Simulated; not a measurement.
# Na3Te2, LDA: a self-consistent calculation at fixed positions

Program: an electronic-structure code (development build), plane waves with its own PAW datasets. The cell is a crystal's, with a point defect. It was generated, and needn't be a real material.

## Input

Lengths are in Å, energies in eV and positions fractional. Keys for the starting density, mixing and convergence are left out.

```yaml
crystal:
  lattice:
    - [-4.04534, 7.666372, 3.701219]
    - [3.649478, -0.155389, 3.616135]
    - [3.572586, 3.636058, -0.078497]
  atoms:
    - { symbol: Na, position: [0.148158, 0.326132, 0.220744] }
    - { symbol: Na, position: [0.646311, 0.860655, 0.338298] }
    - { symbol: Na, position: [0.868607, 0.590507, 0.711659] }
    - { symbol: Te, position: [0.979728, 0.018386, 0.996194] }
    - { symbol: Te, position: [0.505776, 0.413978, 0.064964] }
kpoints:
  mp_grid: { grid: [2, 4, 4], shift: [0.5, 0.0, 0.0] }
magnetization:
  spin_polarized: false
scf:
  occupations: { method: fermi_dirac }
  lower_state_search: "off"
hamiltonian:
  pseudopotentials: { kind: paw }
  xc: lda
basis:
  ecutwfc: 420
```

## Result

- Free energy: -18056.7254 eV per cell, -3611.3451 eV per atom (its zero depends on the PAW datasets)
- Energy extrapolated to zero smearing: -18056.6360 eV per cell
- Valence electrons: 59
- k-points at the start of the run: 16
- Spin: not polarised

Electrons near each atom are the smooth valence density's integral over a sphere (radii in Å: Na 1.40, Te 1.40). The spheres may overlap, only waves up to 11 Å⁻¹ are summed, and the values aren't ionic charges.

| Atom | Electrons |
|---|---|
| Na 1 | 8.20 |
| Na 2 | 8.26 |
| Na 3 | 8.26 |
| Te 4 | 14.15 |
| Te 5 | 14.03 |

Long-wave Fourier components of the smooth valence density, as its integral over the cell times exp(-iG·r), in electrons:

| h k l | d, Å | Re | Im |
|---|---|---|---|
| 1 0 0 | 8.861 | 5.58 | 8.65 |
| 1 0 1 | 4.462 | -3.06 | 6.01 |
| 0 1 0 | 4.447 | -3.19 | -4.64 |
| 2 0 0 | 4.431 | 19.4 | -4.67 |
| 1 -1 0 | 4.362 | 25.7 | 2.94 |
| 0 1 1 | 4.340 | -7.07 | -14.8 |
| 0 0 1 | 4.249 | 18.8 | -10.9 |
| 1 1 1 | 4.128 | 28.9 | 8.05 |
| 2 0 1 | 3.766 | 1.84 | 1.69 |
| 1 -1 -1 | 3.701 | 2.66 | 5.39 |
| 1 1 0 | 3.675 | -0.42 | 2.74 |
| 2 -1 0 | 3.535 | 6.07 | 2.85 |
| 1 0 -1 | 3.409 | 8.29 | -11.8 |
| 2 1 1 | 3.339 | 3.48 | 4.79 |

This state isn't known to be the ground state.
